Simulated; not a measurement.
# CInBr3, BLYP: a self-consistent calculation at fixed positions

Program: an electronic-structure code (development build), plane waves with its own PAW datasets. The cell is a known structure type with other elements put in, at an estimated volume. It was generated, and needn't be a real material.

## Input

Lengths are in Å, energies in eV and positions fractional. Keys for the starting density, mixing and convergence are left out.

```yaml
crystal:
  lattice:
    - [4.882354, 0.0, 0.0]
    - [0.0, 4.882354, 0.0]
    - [0.0, 0.0, 4.882354]
  atoms:
    - { symbol: C, position: [0.0, 0.0, 0.0] }
    - { symbol: In, position: [0.5, 0.5, 0.5] }
    - { symbol: Br, position: [0.0, 0.5, 0.5] }
    - { symbol: Br, position: [0.5, 0.0, 0.5] }
    - { symbol: Br, position: [0.5, 0.5, 0.0] }
kpoints:
  mp_grid: { grid: [4, 4, 4], shift: [0.0, 0.0, 0.0] }
magnetization:
  spin_polarized: false
scf:
  occupations: { method: fermi_dirac, width: 0.046 }
  lower_state_search: "off"
hamiltonian:
  pseudopotentials: { kind: paw }
  xc: blyp
basis:
  ecutwfc: 420
```

## Result

- Free energy: -14241.5559 eV per cell, -2848.3112 eV per atom (its zero depends on the PAW datasets)
- Energy extrapolated to zero smearing: -14241.5283 eV per cell
- Valence electrons: 38
- k-points at the start of the run: 10
- Spin: not polarised

Electrons near each atom are the smooth valence density's integral over a sphere (radii in Å: C 1.06, In 1.40, Br 1.40). The spheres may overlap, only waves up to 11 Å⁻¹ are summed, and the values aren't ionic charges.

| Atom | Electrons |
|---|---|
| C 1 | 2.88 |
| In 2 | 11.93 |
| Br 3 | 6.30 |
| Br 4 | 6.30 |
| Br 5 | 6.30 |

Long-wave Fourier components of the smooth valence density, as its integral over the cell times exp(-iG·r), in electrons:

| h k l | d, Å | Re | Im |
|---|---|---|---|
| 0 0 1 | 4.882 | -11.9 | 0.00 |
| 0 1 0 | 4.882 | -11.9 | 0.00 |
| 1 0 0 | 4.882 | -11.9 | 0.00 |
| 0 1 1 | 3.452 | 7.14 | 0.00 |
| 0 1 -1 | 3.452 | 7.14 | 0.00 |
| 1 0 1 | 3.452 | 7.14 | 0.00 |
| 1 0 -1 | 3.452 | 7.14 | 0.00 |
| 1 1 0 | 3.452 | 7.14 | 0.00 |
| 1 -1 0 | 3.452 | 7.14 | 0.00 |
| 1 1 1 | 2.819 | 2.46 | 0.00 |
| 1 1 -1 | 2.819 | 2.46 | 0.00 |
| 1 -1 1 | 2.819 | 2.46 | 0.00 |
| 1 -1 -1 | 2.819 | 2.46 | 0.00 |
| 0 0 2 | 2.441 | 13.1 | 0.00 |

This state isn't known to be the ground state.
